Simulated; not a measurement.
# Nb2La3N6, a composed functional: a self-consistent calculation at fixed positions

Program: an electronic-structure code (development build), plane waves with its own PAW datasets. The cell is a known structure type with other elements put in, then strained and with its atoms displaced. It was generated, and needn't be a real material.

## Input

Lengths are in Å, energies in eV and positions fractional. Keys for the starting density, mixing and convergence are left out.

```yaml
crystal:
  lattice:
    - [0.050008, 4.095548, -0.01105]
    - [4.024246, 0.050008, -0.017315]
    - [2.079999, 2.100138, -9.825284]
  atoms:
    - { symbol: Nb, position: [0.39503, 0.393095, 0.202769] }
    - { symbol: Nb, position: [0.606912, 0.603246, 0.797582] }
    - { symbol: La, position: [0.995094, 0.009371, 0.002505] }
    - { symbol: La, position: [0.814585, 0.820629, 0.36016] }
    - { symbol: La, position: [0.185679, 0.189704, 0.63774] }
    - { symbol: "N", position: [0.29864, 0.302903, 0.397847] }
    - { symbol: "N", position: [0.695225, 0.690082, 0.604562] }
    - { symbol: "N", position: [0.909778, 0.418498, 0.167492] }
    - { symbol: "N", position: [0.412616, 0.919962, 0.167704] }
    - { symbol: "N", position: [0.085142, 0.577987, 0.828777] }
    - { symbol: "N", position: [0.585299, 0.089678, 0.829286] }
kpoints:
  mp_grid: { grid: [5, 5, 2], shift: [0.5, 0.0, 0.0] }
magnetization:
  spin_polarized: false
scf:
  occupations: { method: methfessel_paxton, width: 0.0932 }
  lower_state_search: "off"
hamiltonian:
  pseudopotentials: { kind: paw }
  xc: { exchange: { rpbe: 0.28, rpw86: 0.72 }, correlation: pbe }
basis:
  ecutwfc: 420
```

## Result

- Free energy: -30387.6941 eV per cell, -2762.5176 eV per atom (its zero depends on the PAW datasets)
- Energy extrapolated to zero smearing: -30387.6941 eV per cell
- Valence electrons: 89
- k-points at the start of the run: 26
- Spin: not polarised

Electrons near each atom are the smooth valence density's integral over a sphere (radii in Å: Nb 1.40, La 1.40, N 1.02). The spheres may overlap, only waves up to 11 Å⁻¹ are summed, and the values aren't ionic charges.

| Atom | Electrons |
|---|---|
| Nb 1 | 12.12 |
| Nb 2 | 12.16 |
| La 3 | 8.32 |
| La 4 | 8.28 |
| La 5 | 8.29 |
| N 6 | 4.94 |
| N 7 | 4.94 |
| N 8 | 4.98 |
| N 9 | 5.00 |
| N 10 | 4.98 |
| N 11 | 5.00 |

Long-wave Fourier components of the smooth valence density, as its integral over the cell times exp(-iG·r), in electrons:

| h k l | d, Å | Re | Im |
|---|---|---|---|
| 0 0 1 | 9.811 | 6.02 | -0.07 |
| 0 0 2 | 4.905 | -18.6 | -0.46 |
| 1 0 1 | 4.013 | -5.44 | 0.29 |
| 1 0 0 | 4.004 | -5.58 | 0.28 |
| 0 1 1 | 3.948 | -5.14 | -1.07 |
| 0 1 0 | 3.935 | -5.93 | -1.03 |
| 1 0 2 | 3.479 | 6.52 | -0.13 |
| 1 0 -1 | 3.462 | 7.40 | 0.45 |
| 0 1 2 | 3.440 | 6.65 | -0.16 |
| 0 1 -1 | 3.414 | 7.23 | 0.43 |
| 0 0 3 | 3.270 | -11.0 | -0.56 |
| 1 1 1 | 2.906 | 17.6 | -0.25 |
| 1 0 3 | 2.841 | 15.6 | -0.15 |
| 1 -1 0 | 2.835 | 16.9 | 0.03 |

This state isn't known to be the ground state.
